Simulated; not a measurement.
# Mg2Ti2O6, PBE +U: a self-consistent calculation at fixed positions

Program: an electronic-structure code (development build), plane waves with its own PAW datasets. The cell is a slab in vacuum. It was generated, and needn't be a real material.

## Input

Lengths are in Å, energies in eV and positions fractional. Keys for the starting density, mixing and convergence are left out.

```yaml
crystal:
  lattice:
    - [5.418989, 0.0, 0.0]
    - [-0.192202, 5.124518, 0.0]
    - [0.0, 0.0, 19.55240988]
  atoms:
    - { symbol: Mg, position: [0.760437, 0.023264, 0.52480845] }
    - { symbol: Mg, position: [0.794048, 0.490005, 0.44997138] }
    - { symbol: Ti, position: [0.335806, 0.975616, 0.46560703], spin: 1.0 }
    - { symbol: Ti, position: [0.275814, 0.49535, 0.52677311], spin: 1.0 }
    - { symbol: O, position: [0.484803, 0.286549, 0.49180689] }
    - { symbol: O, position: [0.404413, 0.839831, 0.54959495] }
    - { symbol: O, position: [0.689168, 0.859256, 0.43472902] }
    - { symbol: O, position: [0.063798, 0.198647, 0.49431319] }
    - { symbol: O, position: [0.166087, 0.649415, 0.43761193] }
    - { symbol: O, position: [0.944701, 0.609893, 0.56527098] }
kpoints:
  mp_grid: { grid: [4, 4, 1], shift: [0.5, 0.5, 0.0] }
magnetization:
  spin_polarized: true
scf:
  occupations: { method: fermi_dirac }
hamiltonian:
  pseudopotentials: { kind: paw }
  xc: pbe
  hubbard:
    sites: [{ species: Ti, l: d, u_eff: 4.86 }]
    projectors: all-electron-ortho-atomic
efield:
  axis: 3
  dipole_correction: true
basis:
  ecutwfc: 420
```

## Result

- Free energy: -12250.5911 eV per cell, -1225.0591 eV per atom (its zero depends on the PAW datasets)
- Energy extrapolated to zero smearing: -12250.5910 eV per cell
- Valence electrons: 80
- k-points at the start of the run: 8
- Spin: collinear, with every site's spin moment under 0.01 μB

Electrons near each atom are the smooth valence density's integral over a sphere (radii in Å: Mg 1.40, Ti 1.40, O 0.95). The spheres may overlap, only waves up to 11 Å⁻¹ are summed, and the values aren't ionic charges.

| Atom | Electrons |
|---|---|
| Mg 1 | 9.53 |
| Mg 2 | 9.16 |
| Ti 3 | 11.99 |
| Ti 4 | 12.02 |
| O 5 | 5.97 |
| O 6 | 5.77 |
| O 7 | 5.66 |
| O 8 | 5.80 |
| O 9 | 5.69 |
| O 10 | 5.53 |

Long-wave Fourier components of the smooth valence density, as its integral over the cell times exp(-iG·r), in electrons:

| h k l | d, Å | Re | Im |
|---|---|---|---|
| 0 0 1 | 19.552 | -76.4 | -3.00 |
| 0 0 2 | 9.776 | 66.1 | 5.38 |
| 0 0 3 | 6.518 | -51.4 | -6.68 |
| 1 0 0 | 5.415 | -2.39 | -4.62 |
| 1 0 1 | 5.219 | 3.96 | 5.62 |
| 1 0 -1 | 5.219 | 1.28 | 3.94 |
| 0 1 0 | 5.125 | -0.74 | 6.33 |
| 0 1 1 | 4.957 | 0.87 | -5.71 |
| 0 1 -1 | 4.957 | -0.19 | -4.25 |
| 0 0 4 | 4.888 | 34.8 | 6.70 |
| 1 0 2 | 4.737 | -5.66 | -6.59 |
| 1 0 -2 | 4.737 | -0.78 | -3.78 |
| 0 1 2 | 4.539 | -0.07 | 2.48 |
| 0 1 -2 | 4.539 | 1.60 | 0.07 |

This state isn't known to be the ground state.
